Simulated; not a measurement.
# Te6Y2, PBE: a self-consistent calculation at fixed positions

Program: an electronic-structure code (development build), plane waves with its own PAW datasets. The cell is a known structure type with other elements put in, at an estimated volume. It was generated, and needn't be a real material.

## Input

Lengths are in Å, energies in eV and positions fractional. Keys for the starting density, mixing and convergence are left out.

```yaml
crystal:
  lattice:
    - [6.991629, 0.0, 0.0]
    - [-3.495815, 6.054935, 0.0]
    - [-3.495815, 2.018312, 6.500019]
  atoms:
    - { symbol: Te, position: [0.07123, 0.58246, 0.24936] }
    - { symbol: Te, position: [0.41754, 0.23941, 0.24936] }
    - { symbol: Te, position: [0.76059, 0.92877, 0.24936] }
    - { symbol: Te, position: [0.92877, 0.41754, 0.75064] }
    - { symbol: Te, position: [0.58246, 0.76059, 0.75064] }
    - { symbol: Te, position: [0.23941, 0.07123, 0.75064] }
    - { symbol: "Y", position: [0.16627, 0.83373, 0.49881] }
    - { symbol: "Y", position: [0.83373, 0.16627, 0.50119] }
kpoints:
  mp_grid: { grid: [3, 3, 3], shift: [0.0, 0.0, 0.0] }
magnetization:
  spin_polarized: false
scf:
  occupations: { method: fermi_dirac, width: 0.0657 }
  lower_state_search: "off"
hamiltonian:
  pseudopotentials: { kind: paw }
  xc: pbe
basis:
  ecutwfc: 420
```

## Result

- Free energy: -49578.6948 eV per cell, -6197.3368 eV per atom (its zero depends on the PAW datasets)
- Energy extrapolated to zero smearing: -49578.6244 eV per cell
- Valence electrons: 118
- k-points at the start of the run: 6
- Spin: not polarised

Electrons near each atom are the smooth valence density's integral over a sphere (radii in Å: Te 1.40, Y 1.40). The spheres may overlap, only waves up to 11 Å⁻¹ are summed, and the values aren't ionic charges.

| Atom | Electrons |
|---|---|
| Te 1 | 14.08 |
| Te 2 | 14.08 |
| Te 3 | 14.08 |
| Te 4 | 14.08 |
| Te 5 | 14.08 |
| Te 6 | 14.08 |
| Y 7 | 9.22 |
| Y 8 | 9.22 |

Long-wave Fourier components of the smooth valence density, as its integral over the cell times exp(-iG·r), in electrons:

| h k l | d, Å | Re | Im |
|---|---|---|---|
| 0 0 1 | 6.500 | -17.8 | 0.00 |
| 0 1 0 | 5.783 | 11.4 | 0.00 |
| 1 0 0 | 5.783 | 11.4 | 0.00 |
| 1 -1 -1 | 5.783 | 11.4 | 0.00 |
| 1 0 -1 | 5.144 | -9.93 | 0.00 |
| 0 1 1 | 5.144 | -9.93 | 0.00 |
| 1 -1 0 | 5.144 | -9.93 | 0.00 |
| 0 1 -1 | 3.797 | -5.24 | 0.00 |
| 1 0 1 | 3.797 | -5.24 | 0.00 |
| 1 -1 -2 | 3.797 | -5.24 | 0.00 |
| 2 -1 -1 | 3.496 | -19.1 | 0.00 |
| 1 1 0 | 3.496 | -19.1 | 0.00 |
| 1 -2 -1 | 3.496 | -19.1 | 0.00 |
| 0 1 2 | 3.279 | 3.65 | 0.00 |

This state isn't known to be the ground state.
